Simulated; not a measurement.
# Be2C, PBE: a self-consistent calculation at fixed positions

Program: an electronic-structure code (development build), plane waves with its own PAW datasets. The cell is strained, with displaced atoms. It was generated, and needn't be a real material.

## Input

Lengths are in Å, energies in eV and positions fractional. Keys for the starting density, mixing and convergence are left out.

```yaml
crystal:
  lattice:
    - [-0.005074, 2.159788, 2.163545]
    - [2.158483, 0.00024, 2.15823]
    - [2.146009, 2.142, 0.012714]
  atoms:
    - { symbol: Be, position: [0.311515, 0.228915, 0.13887] }
    - { symbol: Be, position: [0.685617, 0.854639, 0.760421] }
    - { symbol: C, position: [0.988357, 0.075479, 0.940552] }
kpoints:
  mp_grid: { grid: [7, 7, 7], shift: [0.5, 0.0, 0.0] }
magnetization:
  spin_polarized: false
scf:
  occupations: { method: gaussian, width: 0.0582 }
  lower_state_search: "off"
hamiltonian:
  pseudopotentials: { kind: paw }
  xc: pbe
basis:
  ecutwfc: 420
```

## Result

- Free energy: -435.6585 eV per cell, -145.2195 eV per atom (its zero depends on the PAW datasets)
- Energy extrapolated to zero smearing: -435.6583 eV per cell
- Valence electrons: 8
- k-points at the start of the run: 172
- Spin: not polarised

Electrons near each atom are the smooth valence density's integral over a sphere (radii in Å: Be 1.31, C 1.06). The spheres may overlap, only waves up to 11 Å⁻¹ are summed, and the values aren't ionic charges.

| Atom | Electrons |
|---|---|
| Be 1 | 3.44 |
| Be 2 | 3.38 |
| C 3 | 4.22 |

Long-wave Fourier components of the smooth valence density, as its integral over the cell times exp(-iG·r), in electrons:

| h k l | d, Å | Re | Im |
|---|---|---|---|
| 1 0 0 | 2.497 | 1.68 | 0.16 |
| 1 1 1 | 2.490 | 1.69 | -0.09 |
| 0 1 0 | 2.489 | 2.09 | -1.00 |
| 0 0 1 | 2.470 | 2.12 | 0.81 |
| 0 1 1 | 2.155 | 1.31 | -0.18 |
| 1 1 0 | 2.155 | 1.02 | -0.51 |
| 1 0 1 | 2.151 | 0.99 | 0.54 |
| 2 1 1 | 1.528 | 0.23 | 0.01 |
| 1 -1 0 | 1.528 | 0.30 | 0.21 |
| 1 2 1 | 1.526 | 0.30 | -0.20 |
| 1 0 -1 | 1.521 | 0.34 | -0.09 |
| 1 1 2 | 1.516 | 0.32 | 0.10 |
| 0 1 -1 | 1.516 | 0.32 | -0.36 |
| 2 0 1 | 1.303 | 0.07 | 0.06 |

This state isn't known to be the ground state.
